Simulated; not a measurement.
# Se2DyRb, r2SCAN: a self-consistent calculation at fixed positions

Program: an electronic-structure code (development build), plane waves with its own PAW datasets. The cell is a known structure type with other elements put in, at an estimated volume. It was generated, and needn't be a real material.

## Input

Lengths are in Å, energies in eV and positions fractional. Keys for the starting density, mixing and convergence are left out.

```yaml
crystal:
  lattice:
    - [2.119765, 3.671537, 0.0]
    - [-2.119765, 3.671537, 0.0]
    - [0.0, -2.447691, 7.73748]
  atoms:
    - { symbol: Se, position: [0.23382, 0.23382, 0.70146] }
    - { symbol: Se, position: [0.76618, 0.76618, 0.29854] }
    - { symbol: Dy, position: [0.5, 0.5, 0.5] }
    - { symbol: Rb, position: [0.0, 0.0, 0.0] }
kpoints:
  mp_grid: { grid: [5, 5, 3], shift: [0.0, 0.0, 0.5] }
magnetization:
  spin_polarized: false
scf:
  occupations: { method: fermi_dirac }
  lower_state_search: standard
hamiltonian:
  pseudopotentials: { kind: paw }
  xc: r2scan
basis:
  ecutwfc: 500
```

## Result

- Free energy: -24855.3850 eV per cell, -6213.8462 eV per atom (its zero depends on the PAW datasets)
- Energy extrapolated to zero smearing: -24855.2573 eV per cell
- Valence electrons: 61
- k-points at the start of the run: 24
- Spin: not polarised

Electrons near each atom are the smooth valence density's integral over a sphere (radii in Å: Se 1.40, Dy 1.40, Rb 1.40). The spheres may overlap, only waves up to 11 Å⁻¹ are summed, and the values aren't ionic charges.

| Atom | Electrons |
|---|---|
| Se 1 | 15.13 |
| Se 2 | 15.13 |
| Dy 3 | 17.69 |
| Rb 4 | 7.48 |

Long-wave Fourier components of the smooth valence density, as its integral over the cell times exp(-iG·r), in electrons:

| h k l | d, Å | Re | Im |
|---|---|---|---|
| 0 0 1 | 7.737 | -19.5 | 0.00 |
| 0 0 2 | 3.869 | -0.71 | 0.00 |
| 0 1 0 | 3.627 | -6.45 | 0.00 |
| 1 0 0 | 3.627 | -6.45 | 0.00 |
| 1 1 -1 | 3.627 | -6.44 | 0.00 |
| 0 1 -1 | 3.501 | -4.74 | 0.00 |
| 1 0 -1 | 3.501 | -4.74 | 0.00 |
| 1 1 0 | 3.501 | -4.73 | 0.00 |
| 0 1 1 | 3.103 | 37.8 | 0.00 |
| 1 0 1 | 3.103 | 37.8 | 0.00 |
| 1 1 -2 | 3.103 | 37.8 | 0.00 |
| 0 1 -2 | 2.880 | 2.10 | 0.00 |
| 1 0 -2 | 2.880 | 2.10 | 0.00 |
| 1 1 1 | 2.880 | 2.11 | 0.00 |

This state isn't known to be the ground state.
